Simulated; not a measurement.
# Cs2Br2F8, r2SCAN: a self-consistent calculation at fixed positions

Program: an electronic-structure code (development build), plane waves with its own PAW datasets. The cell is strained, with displaced atoms. It was generated, and needn't be a real material.

## Input

Lengths are in Å, energies in eV and positions fractional. Keys for the starting density, mixing and convergence are left out.

```yaml
crystal:
  lattice:
    - [-0.031641, 6.750619, 0.061085]
    - [5.573479, -0.025669, -0.074717]
    - [2.854062, 3.307332, -6.296387]
  atoms:
    - { symbol: Cs, position: [0.229529, 0.201922, 0.555785] }
    - { symbol: Cs, position: [0.788082, 0.785889, 0.41429] }
    - { symbol: Br, position: [0.50376, 0.991056, 0.996108] }
    - { symbol: Br, position: [0.013121, 0.448265, 0.99088] }
    - { symbol: F, position: [0.379536, 0.847996, 0.301125] }
    - { symbol: F, position: [0.653046, 0.164703, 0.66789] }
    - { symbol: F, position: [0.309049, 0.60597, 0.764491] }
    - { symbol: F, position: [0.910526, 0.594078, 0.785364] }
    - { symbol: F, position: [0.720576, 0.382508, 0.220095] }
    - { symbol: F, position: [0.070779, 0.417076, 0.230576] }
    - { symbol: F, position: [0.723953, 0.01731, 0.996542] }
    - { symbol: F, position: [0.182141, 0.981897, 0.02808] }
kpoints:
  mp_grid: { grid: [3, 4, 3], shift: [0.0, 0.5, 0.5] }
magnetization:
  spin_polarized: false
scf:
  occupations: { method: fermi_dirac }
  lower_state_search: "off"
hamiltonian:
  pseudopotentials: { kind: paw }
  xc: r2scan
basis:
  ecutwfc: 500
```

## Result

- Free energy: -23430.3536 eV per cell, -1952.5295 eV per atom (its zero depends on the PAW datasets)
- Energy extrapolated to zero smearing: -23430.3536 eV per cell
- Valence electrons: 88
- k-points at the start of the run: 18
- Spin: not polarised

Electrons near each atom are the smooth valence density's integral over a sphere (radii in Å: Cs 1.40, Br 1.40, F 0.96). The spheres may overlap, only waves up to 11 Å⁻¹ are summed, and the values aren't ionic charges.

| Atom | Electrons |
|---|---|
| Cs 1 | 6.68 |
| Cs 2 | 6.69 |
| Br 3 | 7.90 |
| Br 4 | 6.50 |
| F 5 | 6.69 |
| F 6 | 6.65 |
| F 7 | 6.68 |
| F 8 | 6.69 |
| F 9 | 6.69 |
| F 10 | 6.67 |
| F 11 | 7.00 |
| F 12 | 6.70 |

Long-wave Fourier components of the smooth valence density, as the integral over the cell of the density times exp(-iG·r), in electrons:

| h k l | d, Å | Re | Im |
|---|---|---|---|
| 0 0 1 | 6.287 | 10.7 | -2.30 |
| 1 0 0 | 5.991 | 3.42 | 1.78 |
| 1 0 1 | 5.904 | 5.93 | -0.85 |
| 0 1 1 | 5.145 | 4.13 | -1.65 |
| 0 1 0 | 5.045 | 2.25 | -1.31 |
| 1 -1 0 | 4.316 | -21.1 | 1.66 |
| 1 1 1 | 4.278 | -16.8 | 0.26 |
| 1 -1 -1 | 3.612 | -10.4 | -0.38 |
| 1 0 -1 | 3.589 | 4.71 | 1.41 |
| 1 1 2 | 3.552 | -7.08 | -3.76 |
| 1 0 2 | 3.533 | 0.49 | 0.61 |
| 1 1 0 | 3.522 | -9.47 | -1.36 |
| 1 -1 1 | 3.507 | -9.80 | 2.30 |
| 0 1 2 | 3.393 | 9.59 | -5.52 |

This state isn't known to be the ground state.
